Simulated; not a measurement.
# SbMgTe, r2SCAN: a self-consistent calculation at fixed positions

Program: an electronic-structure code (development build), plane waves with its own PAW datasets. The cell is a known structure type with other elements put in, then strained and with its atoms displaced. It was generated, and needn't be a real material.

## Input

Lengths are in Å, energies in eV and positions fractional. Keys for the starting density, mixing and convergence are left out.

```yaml
crystal:
  lattice:
    - [-0.014323, 3.402892, 3.369195]
    - [3.390088, -0.00424, 3.359112]
    - [3.404592, 3.407314, -0.018744]
  atoms:
    - { symbol: Sb, position: [0.0174, 0.962698, 0.036591] }
    - { symbol: Mg, position: [0.470224, 0.455739, 0.608559] }
    - { symbol: Te, position: [0.176258, 0.340091, 0.182378] }
kpoints:
  mp_grid: { grid: [5, 5, 5], shift: [0.0, 0.0, 0.5] }
magnetization:
  spin_polarized: false
scf:
  occupations: { method: fermi_dirac }
  lower_state_search: "off"
hamiltonian:
  pseudopotentials: { kind: paw }
  xc: r2scan
basis:
  ecutwfc: 500
```

## Result

- Free energy: -15417.6409 eV per cell, -5139.2136 eV per atom (its zero depends on the PAW datasets)
- Energy extrapolated to zero smearing: -15417.6211 eV per cell
- Valence electrons: 41
- k-points at the start of the run: 63
- Spin: not polarised

Electrons near each atom are the smooth valence density's integral over a sphere (radii in Å: Sb 1.40, Mg 1.40, Te 1.40). The spheres may overlap, only waves up to 11 Å⁻¹ are summed, and the values aren't ionic charges.

| Atom | Electrons |
|---|---|
| Sb 1 | 13.34 |
| Mg 2 | 9.09 |
| Te 3 | 14.48 |

Long-wave Fourier components of the smooth valence density, as its integral over the cell times exp(-iG·r), in electrons:

| h k l | d, Å | Re | Im |
|---|---|---|---|
| 0 0 1 | 3.935 | 9.16 | -7.86 |
| 1 0 0 | 3.928 | 8.10 | -12.8 |
| 0 1 0 | 3.912 | -3.12 | -9.32 |
| 1 1 1 | 3.906 | -0.52 | 11.4 |
| 1 0 1 | 3.407 | 9.20 | -14.9 |
| 0 1 1 | 3.404 | 6.27 | -1.43 |
| 1 1 0 | 3.373 | 5.94 | 5.64 |
| 1 1 2 | 2.408 | 16.2 | -2.22 |
| 1 -1 0 | 2.408 | 17.0 | 3.48 |
| 1 0 -1 | 2.406 | 18.5 | 5.96 |
| 0 1 -1 | 2.400 | 14.1 | 2.13 |
| 2 1 1 | 2.394 | 18.7 | 3.60 |
| 1 2 1 | 2.386 | 20.9 | -0.51 |
| 0 1 2 | 2.057 | 1.49 | 9.68 |

This state isn't known to be the ground state.
